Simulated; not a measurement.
# Be2Li2P2Si2Ba2, r2SCAN: a self-consistent calculation at fixed positions

Program: an electronic-structure code (development build), plane waves with its own PAW datasets. The cell is a stack of two films. It was generated, and needn't be a real material.

## Input

Lengths are in Å, energies in eV and positions fractional. Keys for the starting density, mixing and convergence are left out.

```yaml
crystal:
  lattice:
    - [3.853155, -0.071676, 0.068054]
    - [0.103094, -5.590109, -0.007418]
    - [0.17741, 0.013446, 9.937149]
  atoms:
    - { symbol: Be, position: [0.602658, 0.335602, 0.095416] }
    - { symbol: Be, position: [0.115932, 0.335148, 0.282611] }
    - { symbol: Li, position: [0.123828, 0.992751, 0.091879] }
    - { symbol: Li, position: [0.602465, 0.687354, 0.292524] }
    - { symbol: P, position: [0.118073, 0.565241, 0.098326] }
    - { symbol: P, position: [0.610795, 0.121525, 0.292237] }
    - { symbol: Si, position: [0.722505, 0.340346, 0.603223] }
    - { symbol: Si, position: [0.264733, 0.309113, 0.731658] }
    - { symbol: Ba, position: [0.76457, 0.837596, 0.831664] }
    - { symbol: Ba, position: [0.250988, 0.821221, 0.518493] }
kpoints:
  mp_grid: { grid: [5, 3, 2], shift: [0.5, 0.0, 0.5] }
magnetization:
  spin_polarized: false
scf:
  occupations: { method: fermi_dirac }
  lower_state_search: "off"
hamiltonian:
  pseudopotentials: { kind: paw }
  xc: r2scan
basis:
  ecutwfc: 500
```

## Result

- Free energy: -15324.5316 eV per cell, -1532.4532 eV per atom (its zero depends on the PAW datasets)
- Energy extrapolated to zero smearing: -15324.4796 eV per cell
- Valence electrons: 48
- k-points at the start of the run: 15
- Spin: not polarised

Electrons near each atom are the smooth valence density's integral over a sphere (radii in Å: Be 1.31, Li 1.40, P 1.39, Si 1.40, Ba 1.40). The spheres may overlap, only waves up to 11 Å⁻¹ are summed, and the values aren't ionic charges.

| Atom | Electrons |
|---|---|
| Be 1 | 1.75 |
| Be 2 | 1.84 |
| Li 3 | 2.72 |
| Li 4 | 2.77 |
| P 5 | 4.54 |
| P 6 | 4.56 |
| Si 7 | 3.37 |
| Si 8 | 3.38 |
| Ba 9 | 7.40 |
| Ba 10 | 7.45 |

Long-wave Fourier components of the smooth valence density, as its integral over the cell times exp(-iG·r), in electrons:

| h k l | d, Å | Re | Im |
|---|---|---|---|
| 0 0 1 | 9.932 | -2.49 | 0.44 |
| 0 1 0 | 5.587 | 3.43 | 6.00 |
| 0 0 2 | 4.966 | -2.60 | -2.35 |
| 0 1 -1 | 4.877 | 1.23 | -1.77 |
| 0 1 1 | 4.862 | -4.00 | 0.97 |
| 1 0 0 | 3.849 | -0.41 | -0.45 |
| 0 1 -2 | 3.719 | 3.82 | 0.06 |
| 0 1 2 | 3.705 | -3.23 | 7.90 |
| 1 0 1 | 3.633 | 1.54 | 4.11 |
| 1 0 -1 | 3.547 | 5.36 | 1.26 |
| 0 0 3 | 3.311 | -4.63 | 0.00 |
| 1 1 0 | 3.226 | 0.10 | 1.71 |
| 1 -1 0 | 3.116 | -0.69 | -0.44 |
| 1 0 2 | 3.096 | -3.26 | -9.31 |

This state isn't known to be the ground state.
